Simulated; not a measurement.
# PbO6Li8, r2SCAN: a self-consistent calculation at fixed positions

Program: an electronic-structure code (development build), plane waves with its own PAW datasets. The cell is strained, with displaced atoms. It was generated, and needn't be a real material.

## Input

Lengths are in Å, energies in eV and positions fractional. Keys for the starting density, mixing and convergence are left out.

```yaml
crystal:
  lattice:
    - [5.576772, -0.007226, -0.011818]
    - [-2.794644, 4.831089, 0.002475]
    - [-0.006936, -3.222041, 5.229529]
  atoms:
    - { symbol: Pb, position: [0.986969, 0.998084, 0.0102] }
    - { symbol: O, position: [0.363332, 0.142132, 0.237025] }
    - { symbol: O, position: [0.123724, 0.489192, 0.248142] }
    - { symbol: O, position: [0.773522, 0.879612, 0.269019] }
    - { symbol: O, position: [0.592819, 0.849436, 0.761264] }
    - { symbol: O, position: [0.907437, 0.529575, 0.746001] }
    - { symbol: O, position: [0.234513, 0.128959, 0.750608] }
    - { symbol: Li, position: [0.3467, 0.701421, 0.040918] }
    - { symbol: Li, position: [0.64136, 0.285458, 0.942509] }
    - { symbol: Li, position: [0.496098, 0.572875, 0.346237] }
    - { symbol: Li, position: [0.762593, 0.237782, 0.349268] }
    - { symbol: Li, position: [0.111682, 0.876892, 0.378047] }
    - { symbol: Li, position: [0.53046, 0.406939, 0.641095] }
    - { symbol: Li, position: [0.262266, 0.783422, 0.661347] }
    - { symbol: Li, position: [0.911556, 0.119663, 0.628934] }
kpoints:
  mp_grid: { grid: [4, 5, 4], shift: [0.0, 0.0, 0.5] }
magnetization:
  spin_polarized: false
scf:
  occupations: { method: fermi_dirac }
  lower_state_search: "off"
hamiltonian:
  pseudopotentials: { kind: paw }
  xc: r2scan
basis:
  ecutwfc: 500
```

## Result

- Free energy: -16984.6518 eV per cell, -1132.3101 eV per atom (its zero depends on the PAW datasets)
- Energy extrapolated to zero smearing: -16984.6518 eV per cell
- Valence electrons: 74
- k-points at the start of the run: 40
- Spin: not polarised

Electrons near each atom are the smooth valence density's integral over a sphere (radii in Å: Pb 1.40, O 0.95, Li 1.40). The spheres may overlap, only waves up to 11 Å⁻¹ are summed, and the values aren't ionic charges.

| Atom | Electrons |
|---|---|
| Pb 1 | 12.35 |
| O 2 | 5.76 |
| O 3 | 5.72 |
| O 4 | 5.75 |
| O 5 | 5.71 |
| O 6 | 5.71 |
| O 7 | 5.74 |
| Li 8 | 2.94 |
| Li 9 | 3.03 |
| Li 10 | 3.95 |
| Li 11 | 3.67 |
| Li 12 | 3.75 |
| Li 13 | 3.74 |
| Li 14 | 4.35 |
| Li 15 | 3.75 |

Long-wave Fourier components of the smooth valence density, as the integral over the cell of the density times exp(-iG·r), in electrons:

| h k l | d, Å | Re | Im |
|---|---|---|---|
| 0 0 1 | 5.227 | 6.54 | -0.32 |
| 1 -1 0 | 4.624 | 9.15 | 0.58 |
| 0 1 -1 | 4.616 | 9.59 | 0.33 |
| 1 0 0 | 4.605 | 8.27 | -1.24 |
| 1 0 -1 | 4.117 | 8.99 | 0.93 |
| 1 -1 1 | 4.110 | 10.7 | -1.52 |
| 0 1 0 | 4.108 | 11.9 | 0.42 |
| 1 -1 -1 | 3.050 | 0.94 | 2.75 |
| 0 1 -2 | 3.045 | 5.09 | -0.20 |
| 1 0 1 | 3.036 | 2.39 | -1.47 |
| 1 -2 1 | 2.791 | -7.16 | -0.30 |
| 2 -1 0 | 2.788 | -5.60 | 0.75 |
| 1 1 -1 | 2.784 | -9.18 | 1.97 |
| 1 0 -2 | 2.635 | 8.51 | 3.06 |

This state isn't known to be the ground state.
